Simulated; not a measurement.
# Be2Na6, a composed functional: a self-consistent calculation at fixed positions

Program: an electronic-structure code (development build), plane waves with its own PAW datasets. The cell is a known structure type with other elements put in, at an estimated volume. It was generated, and needn't be a real material.

## Input

Lengths are in Å, energies in eV and positions fractional. Keys for the starting density, mixing and convergence are left out.

```yaml
crystal:
  lattice:
    - [4.906801, 0.0, 0.0]
    - [-2.4534, 4.249417, 0.0]
    - [0.0, 0.0, 8.695881]
  atoms:
    - { symbol: Be, position: [0.3333, 0.6667, 0.25] }
    - { symbol: Be, position: [0.6666, 0.3333, 0.75] }
    - { symbol: Na, position: [0.0, 0.0, 0.25] }
    - { symbol: Na, position: [0.0, 0.0, 0.75] }
    - { symbol: Na, position: [0.3333, 0.6667, 0.583] }
    - { symbol: Na, position: [0.6666, 0.3333, 0.083] }
    - { symbol: Na, position: [0.3333, 0.6667, 0.917] }
    - { symbol: Na, position: [0.6667, 0.3334, 0.417] }
kpoints:
  mp_grid: { grid: [4, 4, 2], shift: [0.0, 0.0, 0.5] }
magnetization:
  spin_polarized: false
scf:
  occupations: { method: gaussian, width: 0.0131 }
  lower_state_search: "off"
hamiltonian:
  pseudopotentials: { kind: paw }
  xc: { exchange: { b88: 0.5, rpbe: 0.5 }, correlation: pbe }
basis:
  ecutwfc: 420
```

## Result

- Free energy: -9114.8499 eV per cell, -1139.3562 eV per atom (its zero depends on the PAW datasets)
- Energy extrapolated to zero smearing: -9114.8486 eV per cell
- Valence electrons: 58
- k-points at the start of the run: 16
- Spin: not polarised

Electrons near each atom are the smooth valence density's integral over a sphere (radii in Å: Be 1.31, Na 1.40). The spheres may overlap, only waves up to 11 Å⁻¹ are summed, and the values aren't ionic charges.

| Atom | Electrons |
|---|---|
| Be 1 | 1.38 |
| Be 2 | 1.38 |
| Na 3 | 8.35 |
| Na 4 | 8.35 |
| Na 5 | 8.34 |
| Na 6 | 8.34 |
| Na 7 | 8.34 |
| Na 8 | 8.34 |

Long-wave Fourier components of the smooth valence density, as its integral over the cell times exp(-iG·r), in electrons:

| h k l | d, Å | Re | Im |
|---|---|---|---|
| 0 0 2 | 4.348 | -2.14 | 0.00 |
| 0 1 0 | 4.249 | -1.13 | 0.00 |
| 1 0 0 | 4.249 | -1.13 | 0.00 |
| 1 -1 0 | 4.249 | -1.14 | -0.01 |
| 0 1 1 | 3.818 | -10.9 | 0.00 |
| 0 1 -1 | 3.818 | 10.9 | 0.00 |
| 1 0 1 | 3.818 | 10.9 | 0.00 |
| 1 0 -1 | 3.818 | -10.9 | 0.00 |
| 1 -1 1 | 3.818 | -10.9 | 0.00 |
| 1 -1 -1 | 3.818 | 10.9 | 0.00 |
| 0 1 2 | 3.039 | -19.6 | 0.00 |
| 0 1 -2 | 3.039 | -19.6 | 0.00 |
| 1 0 2 | 3.039 | -19.6 | 0.00 |
| 1 0 -2 | 3.039 | -19.6 | 0.00 |

This state isn't known to be the ground state.
